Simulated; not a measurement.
# YBaFe2O5, r2SCAN: a self-consistent calculation at fixed positions

Program: an electronic-structure code (development build), plane waves with its own PAW datasets. The cell is a slab in vacuum. It was generated, and needn't be a real material.

## Input

Lengths are in Å, energies in eV and positions fractional. Keys for the starting density, mixing and convergence are left out.

```yaml
crystal:
  lattice:
    - [5.433456, 0.0, 0.0]
    - [0.185598, -7.771774, 0.0]
    - [0.0, 0.0, 13.345851]
  atoms:
    - { symbol: "Y", position: [0.357057, 0.505032, 0.158082] }
    - { symbol: Ba, position: [0.432554, 0.993415, 0.162923] }
    - { symbol: Fe, position: [0.888568, 0.258321, 0.173614] }
    - { symbol: Fe, position: [0.842342, 0.73748, 0.145699] }
    - { symbol: O, position: [0.897543, 0.019506, 0.142179] }
    - { symbol: O, position: [0.631, 0.306154, 0.055071] }
    - { symbol: O, position: [0.601261, 0.678127, 0.062473] }
    - { symbol: O, position: [0.134173, 0.315493, 0.053741] }
    - { symbol: O, position: [0.156001, 0.694965, 0.057329] }
kpoints:
  mp_grid: { grid: [4, 3, 1], shift: [0.0, 0.5, 0.0] }
magnetization:
  spin_polarized: true
scf:
  occupations: { method: methfessel_paxton, width: 0.1083 }
hamiltonian:
  pseudopotentials: { kind: paw }
  xc: r2scan
basis:
  ecutwfc: 500
```

## Result

- Free energy: -21633.1244 eV per cell, -2403.6805 eV per atom (its zero depends on the PAW datasets)
- Energy extrapolated to zero smearing: -21633.1245 eV per cell
- Valence electrons: 83
- k-points at the start of the run: 7
- Spin: collinear
- Total spin moment of the cell: about 1.0 μB

Electrons near each atom are the smooth valence density's integral over a sphere (radii in Å: Y 1.40, Ba 1.40, Fe 1.40, O 0.95). The spheres may overlap, only waves up to 11 Å⁻¹ are summed, and the values aren't ionic charges. The spin moments are the program's own, from other spheres that don't overlap.

| Atom | Electrons | Spin moment, μB |
|---|---|---|
| Y 1 | 8.82 | -0.02 |
| Ba 2 | 7.35 | -0.01 |
| Fe 3 | 15.28 | 3.30 |
| Fe 4 | 15.54 | -3.16 |
| O 5 | 5.60 | 0.11 |
| O 6 | 5.37 | 0.78 |
| O 7 | 5.58 | -0.35 |
| O 8 | 5.39 | 0.71 |
| O 9 | 5.47 | -0.40 |

Long-wave Fourier components of the smooth valence density, as the integral over the cell of the density times exp(-iG·r), in electrons:

| h k l | d, Å | Re | Im |
|---|---|---|---|
| 0 0 1 | 13.346 | 53.6 | -55.5 |
| 0 1 0 | 7.772 | -6.47 | -0.23 |
| 0 1 1 | 6.716 | -7.78 | 3.03 |
| 0 1 -1 | 6.716 | -5.51 | 0.57 |
| 0 0 2 | 6.673 | -2.85 | -61.9 |
| 1 0 0 | 5.432 | 10.5 | 13.7 |
| 0 1 2 | 5.063 | -4.33 | 7.02 |
| 0 1 -2 | 5.063 | -8.93 | 0.53 |
| 1 0 1 | 5.031 | 17.2 | -2.13 |
| 1 0 -1 | 5.031 | -6.74 | 16.2 |
| 1 1 0 | 4.503 | 2.73 | 0.87 |
| 0 0 3 | 4.449 | -33.4 | -26.1 |
| 1 -1 0 | 4.403 | 3.71 | 10.2 |
| 1 1 1 | 4.267 | 1.25 | 0.08 |

This state isn't known to be the ground state.
